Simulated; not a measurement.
# Cr2O2S4Pr2, PBE: a self-consistent calculation at fixed positions

Program: an electronic-structure code (development build), plane waves with its own PAW datasets. The cell is a known structure type with other elements put in, then strained and with its atoms displaced. It was generated, and needn't be a real material.

## Input

Lengths are in Å, energies in eV and positions fractional. Keys for the starting density, mixing and convergence are left out.

```yaml
crystal:
  lattice:
    - [0.002466, 0.052102, 3.69264]
    - [-0.047641, -7.921433, -0.111992]
    - [5.712051, 0.080493, 1.85016]
  atoms:
    - { symbol: Cr, position: [0.518501, 0.498578, 0.988449] }
    - { symbol: Cr, position: [0.000348, 0.997846, 0.994769] }
    - { symbol: O, position: [0.820529, 0.942064, 0.331379] }
    - { symbol: O, position: [0.171513, 0.062062, 0.672293] }
    - { symbol: S, position: [0.545761, 0.798739, 0.914476] }
    - { symbol: S, position: [0.456096, 0.191623, 0.085778] }
    - { symbol: Pr, position: [0.263223, 0.791266, 0.464846] }
    - { symbol: Pr, position: [0.71653, 0.21423, 0.526838] }
    - { symbol: S, position: [0.861316, 0.527785, 0.26891] }
    - { symbol: S, position: [0.149992, 0.474639, 0.716109] }
kpoints:
  mp_grid: { grid: [5, 3, 3], shift: [0.0, 0.0, 0.5] }
magnetization:
  spin_polarized: false
scf:
  occupations: { method: methfessel_paxton, width: 0.037 }
  lower_state_search: "off"
hamiltonian:
  pseudopotentials: { kind: paw }
  xc: pbe
basis:
  ecutwfc: 420
```

## Result

- Free energy: -25377.8624 eV per cell, -2537.7862 eV per atom (its zero depends on the PAW datasets)
- Energy extrapolated to zero smearing: -25377.8618 eV per cell
- Valence electrons: 90
- k-points at the start of the run: 23
- Spin: not polarised

Electrons near each atom are the smooth valence density's integral over a sphere (radii in Å: Cr 1.40, O 0.95, S 1.32, Pr 1.40). The spheres may overlap, only waves up to 11 Å⁻¹ are summed, and the values aren't ionic charges.

| Atom | Electrons |
|---|---|
| Cr 1 | 13.38 |
| Cr 2 | 13.71 |
| O 3 | 5.70 |
| O 4 | 5.70 |
| S 5 | 5.39 |
| S 6 | 5.38 |
| Pr 7 | 10.43 |
| Pr 8 | 10.43 |
| S 9 | 5.38 |
| S 10 | 5.41 |

Long-wave Fourier components of the smooth valence density, as its integral over the cell times exp(-iG·r), in electrons:

| h k l | d, Å | Re | Im |
|---|---|---|---|
| 0 1 0 | 7.918 | 9.04 | 0.01 |
| 0 0 1 | 5.710 | 6.45 | 0.76 |
| 0 1 -1 | 4.666 | -9.06 | 1.06 |
| 0 1 1 | 4.598 | -1.01 | -0.32 |
| 0 2 0 | 3.959 | 16.8 | 0.30 |
| 1 0 1 | 3.514 | 2.99 | 0.88 |
| 1 0 0 | 3.511 | 0.21 | 1.06 |
| 0 2 -1 | 3.277 | 19.4 | -1.26 |
| 1 -1 1 | 3.250 | 25.5 | 1.02 |
| 1 -1 0 | 3.237 | 11.1 | -2.04 |
| 0 2 1 | 3.230 | 24.8 | 0.82 |
| 1 1 0 | 3.184 | 23.7 | -0.29 |
| 1 1 1 | 3.175 | 11.6 | -0.79 |
| 0 0 2 | 2.855 | 20.7 | 2.10 |

This state isn't known to be the ground state.
